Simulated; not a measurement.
# Si2HoCr2, PBE: a self-consistent calculation at fixed positions

Program: an electronic-structure code (development build), plane waves with its own PAW datasets. The cell is strained, with displaced atoms. It was generated, and needn't be a real material.

## Input

Lengths are in Å, energies in eV and positions fractional. Keys for the starting density, mixing and convergence are left out.

```yaml
crystal:
  lattice:
    - [0.000662, 3.838317, 0.086496]
    - [3.921599, 0.000662, -0.04061]
    - [2.016445, 1.801673, -5.244074]
  atoms:
    - { symbol: Si, position: [0.447758, 0.442176, 0.136105] }
    - { symbol: Si, position: [0.586192, 0.556466, 0.780825] }
    - { symbol: Ho, position: [0.945111, 0.002706, 0.991426] }
    - { symbol: Cr, position: [0.71932, 0.20189, 0.499752] }
    - { symbol: Cr, position: [0.269312, 0.689009, 0.514819] }
kpoints:
  mp_grid: { grid: [5, 5, 4], shift: [0.5, 0.5, 0.5] }
magnetization:
  spin_polarized: true
scf:
  occupations: { method: fermi_dirac }
hamiltonian:
  pseudopotentials: { kind: paw }
  xc: pbe
basis:
  ecutwfc: 420
```

## Result

- Free energy: -19345.3104 eV per cell, -3869.0621 eV per atom (its zero depends on the PAW datasets)
- Energy extrapolated to zero smearing: -19345.2314 eV per cell
- Valence electrons: 57
- k-points at the start of the run: 50
- Spin: collinear
- Total spin moment of the cell: about 3.7 μB

Electrons near each atom are the smooth valence density's integral over a sphere (radii in Å: Si 1.40, Ho 1.40, Cr 1.40). The spheres may overlap, only waves up to 11 Å⁻¹ are summed, and the values aren't ionic charges. The spin moments are the program's own, from other spheres that don't overlap.

| Atom | Electrons | Spin moment, μB |
|---|---|---|
| Si 1 | 4.02 | -0.01 |
| Si 2 | 4.40 | 0.00 |
| Ho 3 | 19.09 | 3.67 |
| Cr 4 | 13.42 | 2.33 |
| Cr 5 | 13.51 | -2.13 |

Long-wave Fourier components of the smooth valence density, as its integral over the cell times exp(-iG·r), in electrons:

| h k l | d, Å | Re | Im |
|---|---|---|---|
| 0 0 1 | 5.262 | -4.13 | 2.71 |
| 0 1 1 | 3.700 | 12.7 | -0.20 |
| 1 0 0 | 3.657 | 7.80 | 5.43 |
| 0 1 0 | 3.649 | 11.1 | -0.56 |
| 1 0 1 | 3.553 | 15.6 | 5.42 |
| 1 1 1 | 2.743 | -3.07 | -0.67 |
| 1 -1 0 | 2.740 | -2.93 | 9.52 |
| 1 0 -1 | 2.648 | 13.6 | 3.76 |
| 0 1 2 | 2.642 | 13.4 | 1.52 |
| 0 0 2 | 2.631 | 28.4 | -0.73 |
| 0 1 -1 | 2.588 | 13.2 | -0.24 |
| 1 0 2 | 2.533 | 6.62 | 5.51 |
| 1 -1 -1 | 2.478 | 27.0 | -0.84 |
| 1 1 0 | 2.450 | 26.5 | 9.47 |

This state isn't known to be the ground state. An open f shell has many self-consistent states, and a run often ends in a higher one.
